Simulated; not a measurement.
# Sr2MoFeO6, PBE: a self-consistent calculation at fixed positions

Program: an electronic-structure code (development build), plane waves with its own PAW datasets. The cell is strained, with displaced atoms. It was generated, and needn't be a real material.

## Input

Lengths are in Å, energies in eV and positions fractional. Keys for the starting density, mixing and convergence are left out.

```yaml
crystal:
  lattice:
    - [0.054702, 5.612312, 0.035005]
    - [5.550872, 0.054702, 0.018847]
    - [2.789416, 2.808672, -3.956045]
  atoms:
    - { symbol: Sr, position: [0.749761, 0.251993, 0.508873] }
    - { symbol: Sr, position: [0.242179, 0.747752, 0.522175] }
    - { symbol: Mo, position: [0.512408, 0.523496, 0.968343] }
    - { symbol: Fe, position: [7.1e-05, 0.020539, 0.000141] }
    - { symbol: O, position: [0.23536, 0.230879, 0.54224] }
    - { symbol: O, position: [0.78681, 0.753838, 0.502105] }
    - { symbol: O, position: [0.242617, 0.245292, 0.995669] }
    - { symbol: O, position: [0.232688, 0.769715, 0.001355] }
    - { symbol: O, position: [0.757378, 0.779092, 0.986127] }
    - { symbol: O, position: [0.786698, 0.271748, 0.981581] }
kpoints:
  mp_grid: { grid: [4, 4, 5], shift: [0.0, 0.5, 0.5] }
magnetization:
  spin_polarized: false
scf:
  occupations: { method: fermi_dirac }
  lower_state_search: "off"
hamiltonian:
  pseudopotentials: { kind: paw }
  xc: pbe
basis:
  ecutwfc: 420
```

## Result

- Free energy: -19935.8423 eV per cell, -1993.5842 eV per atom (its zero depends on the PAW datasets)
- Energy extrapolated to zero smearing: -19935.7814 eV per cell
- Valence electrons: 86
- k-points at the start of the run: 40
- Spin: not polarised

Electrons near each atom are the smooth valence density's integral over a sphere (radii in Å: Sr 1.40, Mo 1.40, Fe 1.40, O 0.95). The spheres may overlap, only waves up to 11 Å⁻¹ are summed, and the values aren't ionic charges.

| Atom | Electrons |
|---|---|
| Sr 1 | 8.03 |
| Sr 2 | 8.04 |
| Mo 3 | 12.96 |
| Fe 4 | 17.20 |
| O 5 | 5.66 |
| O 6 | 5.73 |
| O 7 | 5.69 |
| O 8 | 5.67 |
| O 9 | 5.66 |
| O 10 | 5.71 |

Long-wave Fourier components of the smooth valence density, as the integral over the cell of the density times exp(-iG·r), in electrons:

| h k l | d, Å | Re | Im |
|---|---|---|---|
| 1 0 0 | 4.614 | 7.53 | 0.53 |
| 0 1 0 | 4.568 | 4.80 | -0.29 |
| 1 0 1 | 4.561 | 4.42 | -1.09 |
| 0 1 1 | 4.540 | 4.66 | -2.25 |
| 1 1 1 | 3.985 | 20.0 | -3.90 |
| 0 0 1 | 3.983 | 20.4 | 5.66 |
| 1 -1 0 | 3.908 | 20.2 | 0.89 |
| 1 1 0 | 2.836 | 17.8 | -3.57 |
| 2 0 1 | 2.806 | 17.7 | -2.35 |
| 1 1 2 | 2.798 | 17.8 | -0.13 |
| 1 -1 -1 | 2.795 | 17.9 | 1.38 |
| 1 -1 1 | 2.784 | 17.6 | 4.91 |
| 0 2 1 | 2.775 | 17.5 | -2.05 |
| 2 1 1 | 2.416 | 6.58 | -1.48 |

This state isn't known to be the ground state. Spin polarisation was switched off, and a magnetic state may lie much lower.
